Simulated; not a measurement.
# PdCoO2, r2SCAN: a self-consistent calculation at fixed positions

Program: an electronic-structure code (development build), plane waves with its own PAW datasets. The cell is disordered. It was generated, and needn't be a real material.

## Input

Lengths are in Å, energies in eV and positions fractional. Keys for the starting density, mixing and convergence are left out.

```yaml
crystal:
  lattice:
    - [3.343611, -0.106428, -0.336796]
    - [-0.218914, 3.981818, 0.685682]
    - [0.009043, 0.521568, 3.366848]
  atoms:
    - { symbol: Pd, position: [0.86358, 0.220133, 0.671357] }
    - { symbol: Co, position: [0.321224, 0.746887, 0.674545] }
    - { symbol: O, position: [0.837295, 0.569042, 0.042028] }
    - { symbol: O, position: [0.793878, 0.865459, 0.292394] }
kpoints:
  mp_grid: { grid: [5, 5, 6], shift: [0.5, 0.0, 0.0] }
magnetization:
  spin_polarized: false
scf:
  occupations: { method: fermi_dirac, width: 0.0518 }
  lower_state_search: "off"
hamiltonian:
  pseudopotentials: { kind: paw }
  xc: r2scan
basis:
  ecutwfc: 500
```

## Result

- Free energy: -13248.0354 eV per cell, -3312.0088 eV per atom (its zero depends on the PAW datasets)
- Energy extrapolated to zero smearing: -13248.0240 eV per cell
- Valence electrons: 47
- k-points at the start of the run: 76
- Spin: not polarised

Electrons near each atom are the smooth valence density's integral over a sphere (radii in Å: Pd 1.40, Co 1.39, O 0.95). The spheres may overlap, only waves up to 11 Å⁻¹ are summed, and the values aren't ionic charges.

| Atom | Electrons |
|---|---|
| Pd 1 | 17.42 |
| Co 2 | 16.70 |
| O 3 | 5.61 |
| O 4 | 5.61 |

Long-wave Fourier components of the smooth valence density, as its integral over the cell times exp(-iG·r), in electrons:

| h k l | d, Å | Re | Im |
|---|---|---|---|
| 0 1 0 | 3.826 | 1.08 | 6.22 |
| 1 0 0 | 3.336 | 6.12 | 5.90 |
| 0 0 1 | 3.222 | -8.58 | 16.8 |
| 0 1 1 | 2.959 | -2.99 | 0.50 |
| 1 -1 0 | 2.612 | -13.7 | 11.1 |
| 1 1 0 | 2.427 | 13.3 | -8.32 |
| 1 0 -1 | 2.407 | -5.98 | 3.50 |
| 1 -1 -1 | 2.364 | 16.1 | 7.17 |
| 1 0 1 | 2.237 | 7.40 | 2.78 |
| 0 1 -1 | 2.156 | -4.86 | -0.02 |
| 1 1 1 | 2.088 | -0.16 | 17.7 |
| 0 2 1 | 1.929 | 14.0 | -15.6 |
| 0 2 0 | 1.913 | -14.1 | -2.27 |
| 1 1 -1 | 1.817 | -15.8 | -12.6 |

This state isn't known to be the ground state.
